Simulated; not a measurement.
# YAl3, PBE: a self-consistent calculation at fixed positions

Program: an electronic-structure code (development build), plane waves with its own PAW datasets. The cell is a known structure type with other elements put in, at an estimated volume. It was generated, and needn't be a real material.

## Input

Lengths are in Å, energies in eV and positions fractional. Keys for the starting density, mixing and convergence are left out.

```yaml
crystal:
  lattice:
    - [4.086975, 0.0, 0.0]
    - [0.0, 4.086975, 0.0]
    - [0.0, 0.0, 4.086975]
  atoms:
    - { symbol: "Y", position: [0.0, 0.0, 0.0] }
    - { symbol: Al, position: [0.0, 0.5, 0.5] }
    - { symbol: Al, position: [0.5, 0.0, 0.5] }
    - { symbol: Al, position: [0.5, 0.5, 0.0] }
kpoints:
  mp_grid: { grid: [5, 5, 5], shift: [0.0, 0.0, 0.0] }
magnetization:
  spin_polarized: false
scf:
  occupations: { method: cold, width: 0.0107 }
  lower_state_search: "off"
hamiltonian:
  pseudopotentials: { kind: paw }
  xc: pbe
basis:
  ecutwfc: 420
```

## Result

- Free energy: -5462.5722 eV per cell, -1365.6431 eV per atom (its zero depends on the PAW datasets)
- Energy extrapolated to zero smearing: -5462.5720 eV per cell
- Valence electrons: 20
- k-points at the start of the run: 10
- Spin: not polarised

Electrons near each atom are the smooth valence density's integral over a sphere (radii in Å: Y 1.40, Al 1.40). The spheres may overlap, only waves up to 11 Å⁻¹ are summed, and the values aren't ionic charges.

| Atom | Electrons |
|---|---|
| Y 1 | 9.31 |
| Al 2 | 2.24 |
| Al 3 | 2.24 |
| Al 4 | 2.24 |

Long-wave Fourier components of the smooth valence density, as its integral over the cell times exp(-iG·r), in electrons:

| h k l | d, Å | Re | Im |
|---|---|---|---|
| 0 0 1 | 4.087 | 5.94 | 0.00 |
| 0 1 0 | 4.087 | 5.94 | 0.00 |
| 1 0 0 | 4.087 | 5.94 | 0.00 |
| 0 1 1 | 2.890 | 4.60 | 0.00 |
| 0 1 -1 | 2.890 | 4.60 | 0.00 |
| 1 0 1 | 2.890 | 4.60 | 0.00 |
| 1 0 -1 | 2.890 | 4.60 | 0.00 |
| 1 1 0 | 2.890 | 4.60 | 0.00 |
| 1 -1 0 | 2.890 | 4.60 | 0.00 |
| 1 1 1 | 2.360 | 3.87 | 0.00 |
| 1 1 -1 | 2.360 | 3.87 | 0.00 |
| 1 -1 1 | 2.360 | 3.87 | 0.00 |
| 1 -1 -1 | 2.360 | 3.87 | 0.00 |
| 0 0 2 | 2.043 | 2.54 | 0.00 |

This state isn't known to be the ground state.
